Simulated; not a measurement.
# Rh4Dy2, RPBE: a self-consistent calculation at fixed positions

Program: an electronic-structure code (development build), plane waves with its own PAW datasets. The cell is a known structure type with other elements put in, at an estimated volume. It was generated, and needn't be a real material.

## Input

Lengths are in Å, energies in eV and positions fractional. Keys for the starting density, mixing and convergence are left out.

```yaml
crystal:
  lattice:
    - [0.0, 3.751971, 3.751971]
    - [3.751971, 0.0, 3.751971]
    - [3.751971, 3.751971, 0.0]
  atoms:
    - { symbol: Rh, position: [0.625, 0.625, 0.625] }
    - { symbol: Rh, position: [0.125, 0.625, 0.625] }
    - { symbol: Rh, position: [0.625, 0.625, 0.125] }
    - { symbol: Rh, position: [0.625, 0.125, 0.625] }
    - { symbol: Dy, position: [0.0, 0.0, 0.0] }
    - { symbol: Dy, position: [0.25, 0.25, 0.25] }
kpoints:
  mp_grid: { grid: [4, 4, 4], shift: [0.0, 0.0, 0.0] }
magnetization:
  spin_polarized: false
scf:
  occupations: { method: fermi_dirac }
  lower_state_search: "off"
hamiltonian:
  pseudopotentials: { kind: paw }
  xc: rpbe
basis:
  ecutwfc: 420
```

## Result

- Free energy: -46871.2729 eV per cell, -7811.8788 eV per atom (its zero depends on the PAW datasets)
- Energy extrapolated to zero smearing: -46870.4835 eV per cell
- Valence electrons: 108
- k-points at the start of the run: 8
- Spin: not polarised

Electrons near each atom are the smooth valence density's integral over a sphere (radii in Å: Rh 1.40, Dy 1.40). The spheres may overlap, only waves up to 11 Å⁻¹ are summed, and the values aren't ionic charges.

| Atom | Electrons |
|---|---|
| Rh 1 | 16.41 |
| Rh 2 | 16.41 |
| Rh 3 | 16.41 |
| Rh 4 | 16.41 |
| Dy 5 | 18.00 |
| Dy 6 | 18.00 |

Long-wave Fourier components of the smooth valence density, as its integral over the cell times exp(-iG·r), in electrons:

| h k l | d, Å | Re | Im |
|---|---|---|---|
| 0 1 0 | 4.332 | -3.48 | 3.48 |
| 1 0 0 | 4.332 | -3.48 | 3.48 |
| 0 0 1 | 4.332 | -3.48 | 3.48 |
| 1 1 1 | 4.332 | -3.48 | -3.48 |
| 1 2 1 | 2.653 | 22.9 | 0.00 |
| 1 -1 0 | 2.653 | 22.9 | 0.00 |
| 2 1 1 | 2.653 | 22.9 | 0.00 |
| 0 1 -1 | 2.653 | 22.9 | 0.00 |
| 1 0 -1 | 2.653 | 22.9 | 0.00 |
| 1 1 2 | 2.653 | 22.9 | 0.00 |
| 0 2 1 | 2.263 | 21.2 | 21.2 |
| 1 1 -1 | 2.263 | 21.2 | -21.2 |
| 1 2 0 | 2.263 | 21.2 | 21.2 |
| 1 -1 1 | 2.263 | 21.2 | -21.2 |

This state isn't known to be the ground state.
